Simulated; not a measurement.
# Al2V4O8, PBE: a self-consistent calculation at fixed positions

Program: an electronic-structure code (development build), plane waves with its own PAW datasets. The cell is strained, with displaced atoms. It was generated, and needn't be a real material.

## Input

Lengths are in Å, energies in eV and positions fractional. Keys for the starting density, mixing and convergence are left out.

```yaml
crystal:
  lattice:
    - [-0.007087, 4.073852, 4.106327]
    - [4.108649, -0.049987, 4.149227]
    - [4.100705, 4.108808, -0.042043]
  atoms:
    - { symbol: Al, position: [0.991374, 0.008604, 0.007849] }
    - { symbol: Al, position: [0.216772, 0.277143, 0.253569] }
    - { symbol: V, position: [0.643318, 0.611783, 0.621428] }
    - { symbol: V, position: [0.108414, 0.620202, 0.646908] }
    - { symbol: V, position: [0.651192, 0.604819, 0.126799] }
    - { symbol: V, position: [0.626585, 0.144401, 0.602679] }
    - { symbol: O, position: [0.37921, 0.360667, 0.390709] }
    - { symbol: O, position: [0.378635, 0.875084, 0.866218] }
    - { symbol: O, position: [0.361443, 0.394173, 0.862779] }
    - { symbol: O, position: [0.863657, 0.401161, 0.887209] }
    - { symbol: O, position: [0.854819, 0.40532, 0.36003] }
    - { symbol: O, position: [0.881578, 0.861453, 0.878658] }
    - { symbol: O, position: [0.383579, 0.86285, 0.381665] }
    - { symbol: O, position: [0.886839, 0.891878, 0.355439] }
kpoints:
  mp_grid: { grid: [4, 4, 4], shift: [0.0, 0.5, 0.5] }
magnetization:
  spin_polarized: true
scf:
  occupations: { method: gaussian, width: 0.0913 }
hamiltonian:
  pseudopotentials: { kind: paw }
  xc: pbe
basis:
  ecutwfc: 420
```

## Result

- Free energy: -17275.7172 eV per cell, -1233.9798 eV per atom (its zero depends on the PAW datasets)
- Energy extrapolated to zero smearing: -17275.7020 eV per cell
- Valence electrons: 106
- k-points at the start of the run: 32
- Spin: collinear
- Total spin moment of the cell: about 0.2 μB

Electrons near each atom are the smooth valence density's integral over a sphere (radii in Å: Al 1.40, V 1.40, O 0.95). The spheres may overlap, only waves up to 11 Å⁻¹ are summed, and the values aren't ionic charges. The spin moments are the program's own, from other spheres that don't overlap.

| Atom | Electrons | Spin moment, μB |
|---|---|---|
| Al 1 | 4.04 | 0.00 |
| Al 2 | 3.59 | 0.00 |
| V 3 | 12.84 | -1.50 |
| V 4 | 13.04 | 1.43 |
| V 5 | 13.36 | -1.27 |
| V 6 | 12.81 | 1.50 |
| O 7 | 5.82 | 0.01 |
| O 8 | 5.75 | 0.00 |
| O 9 | 5.81 | 0.00 |
| O 10 | 5.91 | 0.00 |
| O 11 | 5.98 | -0.01 |
| O 12 | 5.82 | 0.00 |
| O 13 | 5.72 | 0.00 |
| O 14 | 5.85 | 0.00 |

Long-wave Fourier components of the smooth valence density, as the integral over the cell of the density times exp(-iG·r), in electrons:

| h k l | d, Å | Re | Im |
|---|---|---|---|
| 0 1 0 | 4.801 | -17.9 | 12.7 |
| 0 0 1 | 4.788 | -13.5 | 13.0 |
| 1 0 0 | 4.735 | -10.7 | 16.7 |
| 1 1 1 | 4.724 | -15.0 | -14.4 |
| 1 1 0 | 4.148 | -0.96 | -0.26 |
| 1 0 1 | 4.116 | 6.42 | -0.13 |
| 0 1 1 | 4.108 | -2.58 | 0.23 |
| 0 1 -1 | 2.952 | 1.00 | 4.49 |
| 1 2 1 | 2.919 | 0.94 | -0.03 |
| 1 0 -1 | 2.919 | 0.92 | -1.09 |
| 1 -1 0 | 2.913 | 0.41 | -7.20 |
| 1 1 2 | 2.902 | 0.39 | -0.24 |
| 2 1 1 | 2.892 | 0.56 | -2.68 |
| 1 2 0 | 2.513 | 14.1 | 10.8 |

This state isn't known to be the ground state.
